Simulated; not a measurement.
# Li2Si6Pd2, PBE: a self-consistent calculation at fixed positions

Program: an electronic-structure code (development build), plane waves with its own PAW datasets. The cell is disordered. It was generated, and needn't be a real material.

## Input

Lengths are in Å, energies in eV and positions fractional. Keys for the starting density, mixing and convergence are left out.

```yaml
crystal:
  lattice:
    - [5.99768, 0.033304, -0.682422]
    - [-0.580971, 4.41913, 0.061685]
    - [0.559746, 0.053863, 7.119432]
  atoms:
    - { symbol: Li, position: [0.548808, 0.954095, 0.885763] }
    - { symbol: Li, position: [0.345813, 0.058195, 0.252388] }
    - { symbol: Si, position: [0.648692, 0.464842, 0.087082] }
    - { symbol: Si, position: [0.516325, 0.584097, 0.41488] }
    - { symbol: Si, position: [0.943192, 0.946893, 0.073893] }
    - { symbol: Si, position: [0.086973, 0.543034, 0.377556] }
    - { symbol: Pd, position: [0.18989, 0.490463, 0.977638] }
    - { symbol: Pd, position: [0.79227, 0.486705, 0.721959] }
    - { symbol: Si, position: [0.788048, 0.07845, 0.402496] }
    - { symbol: Si, position: [0.230529, 0.965608, 0.612124] }
kpoints:
  mp_grid: { grid: [3, 4, 3], shift: [0.0, 0.0, 0.5] }
magnetization:
  spin_polarized: false
scf:
  occupations: { method: fermi_dirac }
  lower_state_search: "off"
hamiltonian:
  pseudopotentials: { kind: paw }
  xc: pbe
basis:
  ecutwfc: 420
```

## Result

- Free energy: -18167.2152 eV per cell, -1816.7215 eV per atom (its zero depends on the PAW datasets)
- Energy extrapolated to zero smearing: -18167.1310 eV per cell
- Valence electrons: 66
- k-points at the start of the run: 19
- Spin: not polarised

Electrons near each atom are the smooth valence density's integral over a sphere (radii in Å: Li 1.40, Si 1.40, Pd 1.40). The spheres may overlap, only waves up to 11 Å⁻¹ are summed, and the values aren't ionic charges.

| Atom | Electrons |
|---|---|
| Li 1 | 2.70 |
| Li 2 | 2.85 |
| Si 3 | 3.08 |
| Si 4 | 3.12 |
| Si 5 | 3.01 |
| Si 6 | 3.07 |
| Pd 7 | 17.04 |
| Pd 8 | 17.02 |
| Si 9 | 3.03 |
| Si 10 | 2.83 |

Long-wave Fourier components of the smooth valence density, as its integral over the cell times exp(-iG·r), in electrons:

| h k l | d, Å | Re | Im |
|---|---|---|---|
| 0 0 1 | 7.137 | 11.0 | 11.1 |
| 1 0 0 | 5.985 | 7.86 | 1.29 |
| 1 0 -1 | 4.664 | 15.0 | -16.6 |
| 1 0 1 | 4.512 | -7.39 | -8.83 |
| 0 1 0 | 4.422 | -24.9 | -0.92 |
| 1 -1 0 | 3.791 | -9.28 | -1.11 |
| 0 1 1 | 3.771 | -9.36 | -14.2 |
| 0 1 -1 | 3.748 | -9.76 | 12.9 |
| 0 0 2 | 3.569 | 1.70 | 1.38 |
| 1 -1 -1 | 3.386 | -11.4 | 19.0 |
| 1 1 0 | 3.361 | -7.55 | -2.14 |
| 1 -1 1 | 3.311 | 6.43 | 7.01 |
| 1 0 -2 | 3.111 | -4.04 | -17.2 |
| 1 1 -1 | 3.057 | -15.7 | 16.2 |

This state isn't known to be the ground state.
